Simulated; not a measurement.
# Br2F4CsPd, r2SCAN: a self-consistent calculation at fixed positions

Program: an electronic-structure code (development build), plane waves with its own PAW datasets. The cell is a crystal's, with a point defect. It was generated, and needn't be a real material.

## Input

Lengths are in Å, energies in eV and positions fractional. Keys for the starting density, mixing and convergence are left out.

```yaml
crystal:
  lattice:
    - [-3.751139, 3.737662, 4.061933]
    - [3.815836, -3.732499, 4.115876]
    - [3.658213, 3.639574, -4.057256]
  atoms:
    - { symbol: Br, position: [0.347004, 0.349588, 0.997394] }
    - { symbol: Br, position: [0.677605, 0.705646, 0.047148] }
    - { symbol: F, position: [0.20967, 0.207389, 0.414396] }
    - { symbol: F, position: [0.170803, 0.808411, 0.995672] }
    - { symbol: F, position: [0.777119, 0.792814, 0.600914] }
    - { symbol: F, position: [0.81555, 0.213415, 0.022641] }
    - { symbol: Cs, position: [0.750063, 0.254769, 0.499431] }
    - { symbol: Pd, position: [0.984382, 0.000998, 0.996001] }
kpoints:
  mp_grid: { grid: [4, 3, 4], shift: [0.0, 0.0, 0.5] }
magnetization:
  spin_polarized: false
scf:
  occupations: { method: fermi_dirac }
  lower_state_search: "off"
hamiltonian:
  pseudopotentials: { kind: paw }
  xc: r2scan
basis:
  ecutwfc: 500
```

## Result

- Free energy: -21495.2182 eV per cell, -2686.9023 eV per atom (its zero depends on the PAW datasets)
- Energy extrapolated to zero smearing: -21495.1052 eV per cell
- Valence electrons: 69
- k-points at the start of the run: 24
- Spin: not polarised

Electrons near each atom are the smooth valence density's integral over a sphere (radii in Å: Br 1.40, F 0.96, Cs 1.40, Pd 1.40). The spheres may overlap, only waves up to 11 Å⁻¹ are summed, and the values aren't ionic charges.

| Atom | Electrons |
|---|---|
| Br 1 | 5.82 |
| Br 2 | 5.84 |
| F 3 | 6.59 |
| F 4 | 6.63 |
| F 5 | 6.61 |
| F 6 | 6.62 |
| Cs 7 | 6.67 |
| Pd 8 | 17.03 |

Long-wave Fourier components of the smooth valence density, as its integral over the cell times exp(-iG·r), in electrons:

| h k l | d, Å | Re | Im |
|---|---|---|---|
| 0 1 0 | 5.560 | 18.0 | -5.75 |
| 1 0 0 | 5.481 | 18.5 | 8.35 |
| 1 0 -1 | 5.473 | 18.1 | -4.46 |
| 0 1 -1 | 5.473 | 18.5 | 5.98 |
| 1 -1 0 | 5.316 | 22.8 | 1.87 |
| 0 0 1 | 5.184 | 21.0 | -1.28 |
| 1 1 -1 | 4.088 | 29.9 | 3.00 |
| 1 -1 -1 | 3.736 | 5.50 | 0.41 |
| 1 -1 1 | 3.688 | 6.09 | 1.12 |
| 0 2 -1 | 3.257 | 15.0 | 1.25 |
| 1 1 0 | 3.229 | 13.1 | 1.22 |
| 2 0 -1 | 3.225 | 16.5 | 2.44 |
| 1 1 -2 | 3.192 | 16.2 | 0.17 |
| 1 -2 0 | 3.128 | 3.80 | -4.12 |

This state isn't known to be the ground state.
